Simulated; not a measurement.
# LiCoO2, a composed functional: a self-consistent calculation at fixed positions

Program: an electronic-structure code (development build), plane waves with its own PAW datasets. The cell is strained, with displaced atoms. It was generated, and needn't be a real material.

## Input

Lengths are in Å, energies in eV and positions fractional. Keys for the starting density, mixing and convergence are left out.

```yaml
crystal:
  lattice:
    - [1.522324, 2.460552, -0.044528]
    - [-1.378607, 2.377577, -0.007112]
    - [-0.110162, -1.662317, 4.567624]
  atoms:
    - { symbol: Li, position: [0.941731, 0.042972, 0.968355], spin: 0.0 }
    - { symbol: Co, position: [0.495054, 0.487357, 0.489221], spin: 3.0 }
    - { symbol: O, position: [0.191835, 0.26373, 0.721098], spin: 0.0 }
    - { symbol: O, position: [0.785879, 0.749259, 0.276548], spin: 0.0 }
kpoints:
  mp_grid: { grid: [4, 5, 2], shift: [0, 0, 0] }
magnetization:
  spin_polarized: true
scf:
  occupations: { method: fermi_dirac, width: 0.056 }
hamiltonian:
  pseudopotentials: { kind: paw }
  xc:
    exchange: hjs_pbesol
    correlation: pbesol
    exx: { coeff: 0.151, omega: 0.203 }
basis:
  ecutwfc: 420
```

## Result

The hybrid ran on the mesh above. Its free energy and density were then corrected to a 7×7×4 mesh, by adding the change that a PBEsol run showed between the two meshes.

- Free energy: -6425.9306 eV per cell, -1606.4827 eV per atom (its zero depends on the PAW datasets)
- Valence electrons: 32
- k-points at the start of the run: 22
- Spin: collinear, with every site's spin moment under 0.01 μB

Electrons near each atom are the smooth valence density's integral over a sphere (radii in Å: Li 1.40, Co 1.39, O 0.95). The spheres may overlap, only waves up to 11 Å⁻¹ are summed, and the values aren't ionic charges.

| Atom | Electrons |
|---|---|
| Li 1 | 3.69 |
| Co 2 | 17.83 |
| O 3 | 5.74 |
| O 4 | 5.73 |

Long-wave Fourier components of the smooth valence density, as its integral over the cell times exp(-iG·r), in electrons:

| h k l | d, Å | Re | Im |
|---|---|---|---|
| 0 0 1 | 4.548 | -14.1 | -0.53 |
| 1 0 0 | 2.492 | -7.42 | 0.41 |
| 1 0 -1 | 2.415 | 5.19 | -0.61 |
| 0 1 0 | 2.390 | -9.66 | -1.31 |
| 1 1 -1 | 2.387 | -9.85 | -0.65 |
| 0 1 -1 | 2.275 | 5.11 | -0.28 |
| 0 0 2 | 2.274 | 5.32 | 1.97 |
| 1 1 0 | 2.263 | 5.25 | 1.12 |
| 1 0 1 | 2.011 | 16.2 | 2.18 |
| 1 1 -2 | 1.991 | 16.8 | -0.59 |
| 0 1 1 | 1.986 | 16.7 | 1.10 |
| 1 0 -2 | 1.895 | -7.41 | 0.93 |
| 0 1 -2 | 1.802 | -5.64 | -0.50 |
| 1 1 1 | 1.791 | -5.09 | -1.05 |

This state isn't known to be the ground state.
